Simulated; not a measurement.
# CdV3, BLYP with spin-orbit coupling: a self-consistent calculation at fixed positions

Program: an electronic-structure code (development build), plane waves with its own PAW datasets. The cell is strained, with displaced atoms. It was generated, and needn't be a real material.

## Input

Lengths are in Å, energies in eV and positions fractional. Keys for the starting density, mixing and convergence are left out.

```yaml
crystal:
  lattice:
    - [4.854661, -0.02586, -0.023698]
    - [-0.02586, 4.871513, -0.010466]
    - [-0.023698, -0.010466, 4.830857]
  atoms:
    - { symbol: Cd, position: [0.993715, 0.01585, 0.995232] }
    - { symbol: V, position: [0.49634, 0.957638, 0.480998] }
    - { symbol: V, position: [0.989184, 0.537861, 0.496145] }
    - { symbol: V, position: [0.409783, 0.503518, 0.960596] }
kpoints:
  mp_grid: { grid: [4, 4, 4], shift: [0.0, 0.0, 0.5] }
magnetization:
  noncollinear: true
  spin_orbit: true
scf:
  occupations: { method: fermi_dirac }
hamiltonian:
  pseudopotentials: { kind: paw_fr }
  xc: blyp
basis:
  ecutwfc: 420
```

## Result

- Free energy: -17023.0195 eV per cell, -4255.7549 eV per atom (its zero depends on the PAW datasets)
- Energy extrapolated to zero smearing: -17022.8152 eV per cell
- Valence electrons: 59
- k-points at the start of the run: 32
- Spin: spinor wavefunctions, with every site's spin moment under 0.01 μB

Electrons near each atom are the smooth valence density's integral over a sphere (radii in Å: Cd 1.40, V 1.40). The spheres may overlap, only waves up to 11 Å⁻¹ are summed, and the values aren't ionic charges.

| Atom | Electrons |
|---|---|
| Cd 1 | 18.62 |
| V 2 | 11.52 |
| V 3 | 11.53 |
| V 4 | 11.53 |

Long-wave Fourier components of the smooth valence density, as its integral over the cell times exp(-iG·r), in electrons:

| h k l | d, Å | Re | Im |
|---|---|---|---|
| 0 1 0 | 4.871 | 6.06 | 3.99 |
| 1 0 0 | 4.854 | 7.91 | -4.66 |
| 0 0 1 | 4.831 | 5.96 | 1.64 |
| 1 -1 0 | 3.457 | 4.67 | 6.66 |
| 1 0 -1 | 3.441 | 6.07 | -3.97 |
| 0 1 -1 | 3.438 | 5.63 | -3.20 |
| 0 1 1 | 3.422 | 6.30 | -8.45 |
| 1 1 0 | 3.420 | 4.78 | 2.79 |
| 1 0 1 | 3.407 | 8.40 | -5.09 |
| 1 -1 -1 | 2.816 | 35.1 | 3.46 |
| 1 -1 1 | 2.806 | 33.0 | 9.54 |
| 1 1 -1 | 2.805 | 35.7 | 0.96 |
| 1 1 1 | 2.778 | 33.0 | 7.10 |
| 0 2 0 | 2.436 | 30.4 | -2.28 |

A later search on this cell and these settings reached a state 369 meV per atom lower, so the state above isn't the ground state.
